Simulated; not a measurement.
# Ce2Co6B4, r2SCAN: a self-consistent calculation at fixed positions

Program: an electronic-structure code (development build), plane waves with its own PAW datasets. The cell is a crystal's, with a point defect. It was generated, and needn't be a real material.

## Input

Lengths are in Å, energies in eV and positions fractional. Keys for the starting density, mixing and convergence are left out.

```yaml
crystal:
  lattice:
    - [-0.015892, 0.016583, 5.025657]
    - [3.203108, -4.260802, 2.488226]
    - [3.24517, 4.280108, -2.508606]
  atoms:
    - { symbol: Ce, position: [0.943103, 0.752063, 0.233671] }
    - { symbol: Ce, position: [0.034223, 0.252202, 0.780839] }
    - { symbol: Co, position: [0.025838, 0.275105, 0.284988] }
    - { symbol: Co, position: [0.529646, 0.224085, 0.220032] }
    - { symbol: Co, position: [3.2e-05, 0.70575, 0.726021] }
    - { symbol: Co, position: [0.469585, 0.8036, 0.797035] }
    - { symbol: Co, position: [0.519274, 0.992899, 0.514864] }
    - { symbol: B, position: [0.494947, 0.487691, 0.999482] }
    - { symbol: B, position: [0.247161, 0.916396, 0.056781] }
    - { symbol: B, position: [0.624508, 0.580405, 0.439948] }
    - { symbol: Co, position: [0.756465, 0.066604, 0.913767] }
    - { symbol: B, position: [0.391941, 0.427419, 0.571784] }
kpoints:
  mp_grid: { grid: [4, 4, 4], shift: [0.0, 0.0, 0.0] }
magnetization:
  spin_polarized: false
scf:
  occupations: { method: fermi_dirac }
hamiltonian:
  pseudopotentials: { kind: paw }
  xc: r2scan
basis:
  ecutwfc: 500
```

## Result

- Free energy: -44594.0562 eV per cell, -3716.1713 eV per atom (its zero depends on the PAW datasets)
- Energy extrapolated to zero smearing: -44593.8873 eV per cell
- Valence electrons: 138
- k-points at the start of the run: 36
- Spin: not polarised

Electrons near each atom are the smooth valence density's integral over a sphere (radii in Å: Ce 1.40, Co 1.39, B 1.15). The spheres may overlap, only waves up to 11 Å⁻¹ are summed, and the values aren't ionic charges.

| Atom | Electrons |
|---|---|
| Ce 1 | 9.56 |
| Ce 2 | 9.64 |
| Co 3 | 17.23 |
| Co 4 | 17.27 |
| Co 5 | 17.53 |
| Co 6 | 17.37 |
| Co 7 | 17.24 |
| B 8 | 2.53 |
| B 9 | 2.94 |
| B 10 | 2.77 |
| Co 11 | 17.99 |
| B 12 | 2.73 |

Long-wave Fourier components of the smooth valence density, as its integral over the cell times exp(-iG·r), in electrons:

| h k l | d, Å | Re | Im |
|---|---|---|---|
| 0 0 1 | 5.165 | 2.32 | 8.35 |
| 0 1 0 | 5.135 | 25.7 | -5.50 |
| 1 0 0 | 4.346 | -4.52 | 13.0 |
| 1 1 -1 | 4.321 | 16.6 | 6.81 |
| 0 1 -1 | 4.279 | 39.5 | -11.2 |
| 1 0 -1 | 3.976 | 5.76 | 8.84 |
| 1 1 0 | 3.952 | -17.6 | 12.4 |
| 0 1 1 | 3.224 | -33.8 | 4.23 |
| 1 0 1 | 2.916 | 2.78 | 7.70 |
| 1 -1 0 | 2.915 | -25.2 | 12.1 |
| 1 1 -2 | 2.910 | -10.7 | -1.61 |
| 1 2 -1 | 2.890 | 14.8 | 1.99 |
| 0 1 -2 | 2.615 | 10.8 | -8.58 |
| 0 2 -1 | 2.603 | -9.24 | -14.0 |

This state isn't known to be the ground state.
